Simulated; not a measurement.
# NbF5Li2, r2SCAN: a self-consistent calculation at fixed positions

Program: an electronic-structure code (development build), plane waves with its own PAW datasets. The cell is a crystal's, with a point defect. It was generated, and needn't be a real material.

## Input

Lengths are in Å, energies in eV and positions fractional. Keys for the starting density, mixing and convergence are left out.

```yaml
crystal:
  lattice:
    - [2.343195, 4.336125, -0.102717]
    - [-2.465047, 4.406477, -0.061208]
    - [-0.038614, -0.088041, 4.803593]
  atoms:
    - { symbol: Nb, position: [0.997853, 0.022859, 0.024135] }
    - { symbol: F, position: [0.310923, 0.676117, 0.293055] }
    - { symbol: F, position: [0.995904, 0.349126, 0.242996] }
    - { symbol: F, position: [0.050195, 0.623082, 0.71032] }
    - { symbol: F, position: [0.665774, 0.336753, 0.735674] }
    - { symbol: F, position: [0.31351, 0.024432, 0.768611] }
    - { symbol: Li, position: [0.32951, 0.315281, 0.508246] }
    - { symbol: Li, position: [0.691346, 0.653053, 0.507305] }
kpoints:
  mp_grid: { grid: [4, 4, 4], shift: [0.0, 0.5, 0.0] }
magnetization:
  spin_polarized: false
scf:
  occupations: { method: fermi_dirac, width: 0.1007 }
  lower_state_search: "off"
hamiltonian:
  pseudopotentials: { kind: paw }
  xc: r2scan
basis:
  ecutwfc: 500
```

## Result

- Free energy: -9029.5565 eV per cell, -1128.6946 eV per atom (its zero depends on the PAW datasets)
- Energy extrapolated to zero smearing: -9029.4250 eV per cell
- Valence electrons: 54
- k-points at the start of the run: 32
- Spin: not polarised

Electrons near each atom are the smooth valence density's integral over a sphere (radii in Å: Nb 1.40, F 0.96, Li 1.40). The spheres may overlap, only waves up to 11 Å⁻¹ are summed, and the values aren't ionic charges.

| Atom | Electrons |
|---|---|
| Nb 1 | 11.38 |
| F 2 | 6.75 |
| F 3 | 6.79 |
| F 4 | 6.75 |
| F 5 | 6.75 |
| F 6 | 6.75 |
| Li 7 | 3.96 |
| Li 8 | 3.32 |

Long-wave Fourier components of the smooth valence density, as its integral over the cell times exp(-iG·r), in electrons:

| h k l | d, Å | Re | Im |
|---|---|---|---|
| 0 0 1 | 4.801 | 2.06 | 5.45 |
| 1 1 0 | 4.368 | 9.10 | -5.81 |
| 0 1 0 | 4.263 | -1.47 | -2.84 |
| 1 0 0 | 4.160 | 11.2 | -7.79 |
| 1 1 -1 | 3.293 | 11.9 | 0.44 |
| 1 0 -1 | 3.196 | 10.9 | 5.44 |
| 0 1 -1 | 3.192 | 9.40 | -6.36 |
| 0 1 1 | 3.183 | 13.3 | 0.27 |
| 1 1 1 | 3.172 | 2.74 | -6.25 |
| 1 0 1 | 3.094 | 4.89 | -3.64 |
| 1 2 0 | 2.523 | -2.88 | -4.93 |
| 2 1 0 | 2.459 | -1.65 | 3.53 |
| 1 -1 0 | 2.403 | -5.35 | -3.30 |
| 0 0 2 | 2.400 | -14.0 | -2.03 |

This state isn't known to be the ground state.
